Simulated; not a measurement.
# In4Tl4Rb2, r2SCAN: a self-consistent calculation at fixed positions

Program: an electronic-structure code (development build), plane waves with its own PAW datasets. The cell is a known structure type with other elements put in, at an estimated volume. It was generated, and needn't be a real material.

## Input

Lengths are in Å, energies in eV and positions fractional. Keys for the starting density, mixing and convergence are left out.

```yaml
crystal:
  lattice:
    - [4.475295, 0.0, 0.0]
    - [-2.237647, 3.875723, 0.0]
    - [0.0, 0.0, 19.123735]
  atoms:
    - { symbol: In, position: [0.33333, 0.66667, 0.17198] }
    - { symbol: In, position: [0.66667, 0.33333, 0.67198] }
    - { symbol: In, position: [0.33333, 0.66667, 0.32802] }
    - { symbol: In, position: [0.66667, 0.33333, 0.82802] }
    - { symbol: Tl, position: [0.33333, 0.66667, 0.60362] }
    - { symbol: Tl, position: [0.66667, 0.33333, 0.10362] }
    - { symbol: Tl, position: [0.33333, 0.66667, 0.89638] }
    - { symbol: Tl, position: [0.66667, 0.33333, 0.39638] }
    - { symbol: Rb, position: [0.0, 0.0, 0.0] }
    - { symbol: Rb, position: [0.0, 0.0, 0.5] }
kpoints:
  mp_grid: { grid: [5, 5, 1], shift: [0.0, 0.0, 0.0] }
magnetization:
  spin_polarized: false
scf:
  occupations: { method: fermi_dirac, width: 0.0903 }
  lower_state_search: "off"
hamiltonian:
  pseudopotentials: { kind: paw }
  xc: r2scan
basis:
  ecutwfc: 500
```

## Result

- Free energy: -74834.9391 eV per cell, -7483.4939 eV per atom (its zero depends on the PAW datasets)
- Energy extrapolated to zero smearing: -74834.8657 eV per cell
- Valence electrons: 122
- k-points at the start of the run: 5
- Spin: not polarised

Electrons near each atom are the smooth valence density's integral over a sphere (radii in Å: In 1.40, Tl 1.40, Rb 1.40). The spheres may overlap, only waves up to 11 Å⁻¹ are summed, and the values aren't ionic charges.

| Atom | Electrons |
|---|---|
| In 1 | 11.42 |
| In 2 | 11.42 |
| In 3 | 11.42 |
| In 4 | 11.42 |
| Tl 5 | 11.39 |
| Tl 6 | 11.39 |
| Tl 7 | 11.39 |
| Tl 8 | 11.39 |
| Rb 9 | 7.55 |
| Rb 10 | 7.55 |

Long-wave Fourier components of the smooth valence density, as its integral over the cell times exp(-iG·r), in electrons:

| h k l | d, Å | Re | Im |
|---|---|---|---|
| 0 0 2 | 9.562 | 1.97 | 0.00 |
| 0 0 4 | 4.781 | -36.9 | 0.00 |
| 0 1 0 | 3.876 | -24.7 | 0.00 |
| 1 0 0 | 3.876 | -24.7 | 0.00 |
| 1 -1 0 | 3.876 | -24.7 | 0.00 |
| 0 1 1 | 3.799 | 9.58 | 0.00 |
| 0 1 -1 | 3.799 | -9.58 | 0.00 |
| 1 0 1 | 3.799 | -9.58 | 0.00 |
| 1 0 -1 | 3.799 | 9.58 | 0.00 |
| 1 -1 1 | 3.799 | 9.58 | 0.00 |
| 1 -1 -1 | 3.799 | -9.58 | 0.00 |
| 0 1 2 | 3.592 | 15.3 | 0.00 |
| 0 1 -2 | 3.592 | 15.3 | 0.00 |
| 1 0 2 | 3.592 | 15.3 | 0.00 |

This state isn't known to be the ground state.
